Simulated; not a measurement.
# Rb4O8Co2Ga2, PBE: a self-consistent calculation at fixed positions

Program: an electronic-structure code (development build), plane waves with its own PAW datasets. The cell is a known structure type with other elements put in, then strained and with its atoms displaced. It was generated, and needn't be a real material.

## Input

Lengths are in Å, energies in eV and positions fractional. Keys for the starting density, mixing and convergence are left out.

```yaml
crystal:
  lattice:
    - [5.621298, -0.101405, 0.080734]
    - [2.918869, -6.432467, 0.208566]
    - [-0.113055, 0.220703, -8.09223]
  atoms:
    - { symbol: Rb, position: [0.065016, 0.849811, 0.761611] }
    - { symbol: Rb, position: [0.925457, 0.138293, 0.245235] }
    - { symbol: Rb, position: [0.587907, 0.826773, 0.423098] }
    - { symbol: Rb, position: [0.389825, 0.20371, 0.91839] }
    - { symbol: O, position: [0.615901, 0.708571, 0.784263] }
    - { symbol: O, position: [0.353796, 0.312038, 0.291888] }
    - { symbol: Co, position: [0.793362, 0.416681, 0.671186] }
    - { symbol: Co, position: [0.22259, 0.592741, 0.177939] }
    - { symbol: Ga, position: [0.682943, 0.595066, 0.972412] }
    - { symbol: Ga, position: [0.296934, 0.403862, 0.484205] }
    - { symbol: O, position: [0.425314, 0.676411, 0.094515] }
    - { symbol: O, position: [0.558282, 0.310939, 0.580983] }
    - { symbol: O, position: [0.882009, 0.679175, 0.076786] }
    - { symbol: O, position: [0.101929, 0.314261, 0.573399] }
    - { symbol: O, position: [0.834741, 0.344143, 0.952191] }
    - { symbol: O, position: [0.205299, 0.638472, 0.413801] }
kpoints:
  mp_grid: { grid: [4, 3, 3], shift: [0.0, 0.0, 0.0] }
magnetization:
  spin_polarized: false
scf:
  occupations: { method: fermi_dirac }
  lower_state_search: "off"
hamiltonian:
  pseudopotentials: { kind: paw }
  xc: pbe
basis:
  ecutwfc: 420
```

## Result

- Free energy: -35420.3250 eV per cell, -2213.7703 eV per atom (its zero depends on the PAW datasets)
- Energy extrapolated to zero smearing: -35420.0358 eV per cell
- Valence electrons: 144
- k-points at the start of the run: 19
- Spin: not polarised

Electrons near each atom are the smooth valence density's integral over a sphere (radii in Å: Rb 1.40, O 0.95, Co 1.39, Ga 1.40). The spheres may overlap, only waves up to 11 Å⁻¹ are summed, and the values aren't ionic charges.

| Atom | Electrons |
|---|---|
| Rb 1 | 7.45 |
| Rb 2 | 7.47 |
| Rb 3 | 7.46 |
| Rb 4 | 7.49 |
| O 5 | 5.70 |
| O 6 | 5.77 |
| Co 7 | 17.10 |
| Co 8 | 17.57 |
| Ga 9 | 15.80 |
| Ga 10 | 16.36 |
| O 11 | 5.90 |
| O 12 | 5.89 |
| O 13 | 5.75 |
| O 14 | 5.80 |
| O 15 | 5.78 |
| O 16 | 5.79 |

Long-wave Fourier components of the smooth valence density, as its integral over the cell times exp(-iG·r), in electrons:

| h k l | d, Å | Re | Im |
|---|---|---|---|
| 0 0 1 | 8.081 | 0.00 | -1.01 |
| 0 1 0 | 6.372 | -51.4 | -0.03 |
| 1 1 0 | 5.205 | 3.42 | -0.60 |
| 0 1 -1 | 5.137 | -11.0 | 20.8 |
| 1 0 0 | 5.077 | -4.66 | -2.41 |
| 0 1 1 | 4.880 | 11.0 | 21.3 |
| 1 1 -1 | 4.472 | -27.2 | -11.3 |
| 1 0 -1 | 4.306 | 30.6 | 13.2 |
| 1 0 1 | 4.293 | -29.5 | 14.2 |
| 1 1 1 | 4.286 | 32.7 | -18.0 |
| 0 0 2 | 4.041 | 6.56 | -12.7 |
| 0 1 -2 | 3.497 | -10.1 | -22.8 |
| 1 2 0 | 3.445 | 0.09 | 3.47 |
| 1 -1 0 | 3.334 | 3.50 | 4.70 |

This state isn't known to be the ground state.
